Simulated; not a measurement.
# Ni2In2, a composed functional: a self-consistent calculation at fixed positions

Program: an electronic-structure code (development build), plane waves with its own PAW datasets. The cell is a known structure type with other elements put in, then strained and with its atoms displaced. It was generated, and needn't be a real material.

## Input

Lengths are in Å, energies in eV and positions fractional. Keys for the starting density, mixing and convergence are left out.

```yaml
crystal:
  lattice:
    - [4.282898, -0.026856, 0.012665]
    - [-0.026856, 4.234915, 0.0268]
    - [0.012145, 0.025699, 4.253845]
  atoms:
    - { symbol: Ni, position: [0.022121, 0.512153, 0.469974] }
    - { symbol: Ni, position: [0.505166, 0.014641, 0.483807] }
    - { symbol: In, position: [0.018961, 0.971405, 0.013221] }
    - { symbol: In, position: [0.482388, 0.526134, 0.988313] }
kpoints:
  mp_grid: { grid: [4, 4, 4], shift: [0.0, 0.0, 0.0] }
magnetization:
  spin_polarized: false
scf:
  occupations: { method: fermi_dirac, width: 0.0256 }
  lower_state_search: "off"
hamiltonian:
  pseudopotentials: { kind: paw }
  xc:
    exchange: { pbe: { weight: 1.0, kappa: 0.818, mu: 0.2421 } }
    correlation: { pbe: { weight: 1.0, beta: 0.064 } }
basis:
  ecutwfc: 420
```

## Result

- Free energy: -22932.9881 eV per cell, -5733.2470 eV per atom (its zero depends on the PAW datasets)
- Energy extrapolated to zero smearing: -22932.9829 eV per cell
- Valence electrons: 62
- k-points at the start of the run: 36
- Spin: not polarised

Electrons near each atom are the smooth valence density's integral over a sphere (radii in Å: Ni 1.38, In 1.40). The spheres may overlap, only waves up to 11 Å⁻¹ are summed, and the values aren't ionic charges.

| Atom | Electrons |
|---|---|
| Ni 1 | 17.24 |
| Ni 2 | 17.21 |
| In 3 | 11.46 |
| In 4 | 11.42 |

Long-wave Fourier components of the smooth valence density, as the integral over the cell of the density times exp(-iG·r), in electrons:

| h k l | d, Å | Re | Im |
|---|---|---|---|
| 1 0 0 | 4.283 | -0.15 | -3.88 |
| 0 0 1 | 4.253 | -11.5 | -4.60 |
| 0 1 0 | 4.234 | -0.05 | 3.06 |
| 1 -1 0 | 3.030 | -12.7 | -0.13 |
| 1 0 1 | 3.027 | -0.04 | -2.65 |
| 0 1 1 | 3.020 | -0.09 | 2.83 |
| 1 0 -1 | 3.009 | 0.61 | 2.03 |
| 1 1 0 | 2.992 | -11.7 | 4.67 |
| 0 1 -1 | 2.982 | -0.27 | 2.76 |
| 1 -1 -1 | 2.474 | 36.2 | -3.66 |
| 1 -1 1 | 2.463 | 35.6 | 3.31 |
| 1 1 1 | 2.462 | 36.7 | -0.60 |
| 1 1 -1 | 2.433 | 34.9 | -7.38 |
| 2 0 0 | 2.141 | 31.9 | -3.85 |

This state isn't known to be the ground state. Spin polarisation was switched off, and a magnetic state may lie much lower.
